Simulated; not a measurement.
# Rb2P10Pb4, a composed functional: a self-consistent calculation at fixed positions

Program: an electronic-structure code (development build), plane waves with its own PAW datasets. The cell is a known structure type with other elements put in, at an estimated volume. It was generated, and needn't be a real material.

## Input

Lengths are in Å, energies in eV and positions fractional. Keys for the starting density, mixing and convergence are left out.

```yaml
crystal:
  lattice:
    - [0.0, 7.553345, 0.0]
    - [7.553345, 0.0, 0.0]
    - [3.776672, 3.776672, -6.511504]
  atoms:
    - { symbol: Rb, position: [0.25, 0.25, 0.5] }
    - { symbol: Rb, position: [0.75, 0.75, 0.5] }
    - { symbol: P, position: [0.0, 0.0, 0.0] }
    - { symbol: P, position: [0.5, 0.5, 0.0] }
    - { symbol: Pb, position: [0.658, 0.158, 0.0] }
    - { symbol: Pb, position: [0.158, 0.342, 0.0] }
    - { symbol: Pb, position: [0.342, 0.842, 0.0] }
    - { symbol: Pb, position: [0.842, 0.658, 0.0] }
    - { symbol: P, position: [0.028, 0.528, 0.27] }
    - { symbol: P, position: [0.528, 0.702, 0.27] }
    - { symbol: P, position: [0.702, 0.202, 0.27] }
    - { symbol: P, position: [0.202, 0.028, 0.27] }
    - { symbol: P, position: [0.472, 0.298, 0.73] }
    - { symbol: P, position: [0.972, 0.472, 0.73] }
    - { symbol: P, position: [0.798, 0.972, 0.73] }
    - { symbol: P, position: [0.298, 0.798, 0.73] }
kpoints:
  mp_grid: { grid: [3, 3, 3], shift: [0.0, 0.0, 0.5] }
magnetization:
  spin_polarized: false
scf:
  occupations: { method: fermi_dirac }
  lower_state_search: "off"
hamiltonian:
  pseudopotentials: { kind: paw }
  xc:
    exchange: { pbe: { weight: 1.0, kappa: 1.237, mu: 0.2041 } }
    correlation: pbesol
basis:
  ecutwfc: 420
```

## Result

- Free energy: -61722.1819 eV per cell, -3857.6364 eV per atom (its zero depends on the PAW datasets)
- Energy extrapolated to zero smearing: -61721.9221 eV per cell
- Valence electrons: 124
- k-points at the start of the run: 6
- Spin: not polarised

Electrons near each atom are the smooth valence density's integral over a sphere (radii in Å: Rb 1.40, P 1.39, Pb 1.40). The spheres may overlap, only waves up to 11 Å⁻¹ are summed, and the values aren't ionic charges.

| Atom | Electrons |
|---|---|
| Rb 1 | 7.56 |
| Rb 2 | 7.56 |
| P 3 | 4.17 |
| P 4 | 4.17 |
| Pb 5 | 12.12 |
| Pb 6 | 12.12 |
| Pb 7 | 12.12 |
| Pb 8 | 12.12 |
| P 9 | 4.15 |
| P 10 | 4.15 |
| P 11 | 4.15 |
| P 12 | 4.15 |
| P 13 | 4.15 |
| P 14 | 4.15 |
| P 15 | 4.15 |
| P 16 | 4.15 |

Long-wave Fourier components of the smooth valence density, as its integral over the cell times exp(-iG·r), in electrons:

| h k l | d, Å | Re | Im |
|---|---|---|---|
| 0 0 1 | 6.511 | 36.9 | 0.00 |
| 1 -1 0 | 5.341 | -0.39 | 0.00 |
| 1 1 1 | 5.341 | -0.39 | 0.00 |
| 1 1 0 | 4.130 | -16.6 | 0.00 |
| 1 -1 1 | 4.130 | -16.6 | 0.00 |
| 1 -1 -1 | 4.130 | -16.6 | 0.00 |
| 1 1 2 | 4.130 | -16.6 | 0.00 |
| 0 2 1 | 3.777 | -8.43 | 0.00 |
| 2 0 1 | 3.777 | -8.43 | 0.00 |
| 1 2 1 | 3.270 | 16.6 | 0.00 |
| 2 1 1 | 3.270 | -16.6 | 0.00 |
| 1 2 2 | 3.270 | 16.6 | 0.00 |
| 1 -2 0 | 3.270 | -16.6 | 0.00 |
| 1 -2 -1 | 3.270 | -16.6 | 0.00 |

This state isn't known to be the ground state.
